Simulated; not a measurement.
# Sb2Ca4Sn4Cu4La2, PBE: a self-consistent calculation at fixed positions

Program: an electronic-structure code (development build), plane waves with its own PAW datasets. The cell is a stack of two films. It was generated, and needn't be a real material.

## Input

Lengths are in Å, energies in eV and positions fractional. Keys for the starting density, mixing and convergence are left out.

```yaml
crystal:
  lattice:
    - [4.526166, 0.005016, 0.008663]
    - [0.005016, 4.561166, -0.00866]
    - [0.03609, -0.036078, 18.953883]
  atoms:
    - { symbol: Sb, position: [0.754323, 0.911535, 0.100613] }
    - { symbol: Ca, position: [0.242009, 0.42894, 0.07144] }
    - { symbol: Ca, position: [0.236831, 0.430257, 0.373579] }
    - { symbol: Ca, position: [0.251369, 0.94484, 0.220401] }
    - { symbol: Ca, position: [0.751597, 0.413694, 0.221463] }
    - { symbol: Sb, position: [0.73559, 0.919011, 0.346328] }
    - { symbol: Sn, position: [0.183292, 0.574833, 0.624178] }
    - { symbol: Sn, position: [0.639815, 0.054474, 0.753328] }
    - { symbol: Cu, position: [0.136126, 0.577918, 0.494749] }
    - { symbol: Cu, position: [0.649072, 0.087929, 0.887146] }
    - { symbol: La, position: [0.142289, 0.565449, 0.818459] }
    - { symbol: La, position: [0.655623, 0.07426, 0.567762] }
    - { symbol: Sn, position: [0.150411, 0.065308, 0.95137] }
    - { symbol: Sn, position: [0.643653, 0.550428, 0.953232] }
    - { symbol: Cu, position: [0.155294, 0.080301, 0.688483] }
    - { symbol: Cu, position: [0.652692, 0.568332, 0.696371] }
kpoints:
  mp_grid: { grid: [4, 4, 1], shift: [0.5, 0.5, 0.0] }
magnetization:
  spin_polarized: false
scf:
  occupations: { method: fermi_dirac }
  lower_state_search: "off"
hamiltonian:
  pseudopotentials: { kind: paw }
  xc: pbe
basis:
  ecutwfc: 420
```

## Result

- Free energy: -83339.5906 eV per cell, -5208.7244 eV per atom (its zero depends on the PAW datasets)
- Energy extrapolated to zero smearing: -83339.4352 eV per cell
- Valence electrons: 224
- k-points at the start of the run: 8
- Spin: not polarised

Electrons near each atom are the smooth valence density's integral over a sphere (radii in Å: Sb 1.40, Ca 1.40, Sn 1.40, Cu 1.40, La 1.40). The spheres may overlap, only waves up to 11 Å⁻¹ are summed, and the values aren't ionic charges.

| Atom | Electrons |
|---|---|
| Sb 1 | 13.19 |
| Ca 2 | 8.59 |
| Ca 3 | 8.53 |
| Ca 4 | 8.54 |
| Ca 5 | 8.54 |
| Sb 6 | 13.18 |
| Sn 7 | 12.53 |
| Sn 8 | 12.56 |
| Cu 9 | 18.40 |
| Cu 10 | 18.79 |
| La 11 | 8.18 |
| La 12 | 8.14 |
| Sn 13 | 12.39 |
| Sn 14 | 12.37 |
| Cu 15 | 18.70 |
| Cu 16 | 18.71 |

Long-wave Fourier components of the smooth valence density, as its integral over the cell times exp(-iG·r), in electrons:

| h k l | d, Å | Re | Im |
|---|---|---|---|
| 0 0 1 | 18.954 | 2.71 | 41.2 |
| 0 0 2 | 9.477 | -10.1 | -7.49 |
| 0 0 3 | 6.318 | 24.3 | 2.87 |
| 0 0 4 | 4.738 | -6.03 | 33.8 |
| 0 1 0 | 4.561 | 6.27 | 2.19 |
| 1 0 0 | 4.526 | -1.28 | 7.67 |
| 0 1 -1 | 4.438 | 15.1 | -15.7 |
| 0 1 1 | 4.431 | 34.3 | -11.4 |
| 1 0 1 | 4.406 | -16.7 | 15.7 |
| 1 0 -1 | 4.399 | -16.4 | 33.0 |
| 0 1 -2 | 4.116 | -27.6 | -6.43 |
| 0 1 2 | 4.104 | -9.94 | 17.0 |
| 1 0 2 | 4.090 | -1.54 | -27.0 |
| 1 0 -2 | 4.078 | 25.8 | -8.24 |

This state isn't known to be the ground state.
